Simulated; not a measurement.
# NSH, r2SCAN: a self-consistent calculation at fixed positions

Program: an electronic-structure code (development build), plane waves with its own PAW datasets. The system is an isolated atom, molecule or cluster in a periodic box.

## Input

Lengths are in Å, energies in eV and positions fractional. Keys for the starting density, mixing and convergence are left out.

```yaml
crystal:
  lattice:
    - [13.352566, 0.0, 0.0]
    - [0.0, 11.78986, 0.0]
    - [0.0, 0.0, 12.6865]
  atoms:
    - { symbol: "N", position: [0.50280076, 0.509468466, 0.452426895] }
    - { symbol: S, position: [0.570141539, 0.51316523, 0.547573105] }
    - { symbol: H, position: [0.429858461, 0.48683477, 0.472201521] }
kpoints:
  mp_grid: { grid: [1, 1, 1], shift: [0.0, 0.0, 0.0] }
magnetization:
  spin_polarized: false
scf:
  occupations: { method: fermi_dirac, width: 0.0235 }
  lower_state_search: "off"
hamiltonian:
  pseudopotentials: { kind: paw }
  xc: r2scan
basis:
  ecutwfc: 500
```

## Result

- Free energy: -1304.1283 eV per cell, -434.7094 eV per atom (its zero depends on the PAW datasets)
- Energy extrapolated to zero smearing: -1304.1283 eV per cell
- Valence electrons: 12
- k-points at the start of the run: 1
- Spin: not polarised

Electrons near each atom are the smooth valence density's integral over a sphere (radii in Å: N 1.02, S 1.32, H 0.66). The spheres may overlap, only waves up to 11 Å⁻¹ are summed, and the values aren't ionic charges.

| Atom | Electrons |
|---|---|
| N 1 | 5.22 |
| S 2 | 5.92 |
| H 3 | 0.93 |

Long-wave Fourier components of the smooth valence density, as its integral over the cell times exp(-iG·r), in electrons:

| h k l | d, Å | Re | Im |
|---|---|---|---|
| 1 0 0 | 13.353 | -11.0 | 2.21 |
| 0 0 1 | 12.687 | -11.0 | 0.00 |
| 0 1 0 | 11.790 | -11.5 | 0.72 |
| 1 0 1 | 9.197 | 9.40 | -1.84 |
| 1 0 -1 | 9.197 | 10.7 | -2.16 |
| 1 1 0 | 8.838 | 10.3 | -2.71 |
| 1 -1 0 | 8.838 | 10.8 | -1.44 |
| 0 1 1 | 8.636 | 10.5 | -0.63 |
| 0 1 -1 | 8.636 | 10.6 | -0.69 |
| 1 1 1 | 7.252 | -8.78 | 2.24 |
| 1 1 -1 | 7.252 | -10.1 | 2.70 |
| 1 -1 1 | 7.252 | -9.25 | 1.15 |
| 1 -1 -1 | 7.252 | -10.5 | 1.44 |
| 2 0 0 | 6.676 | 8.41 | -3.43 |

This state isn't known to be the ground state.
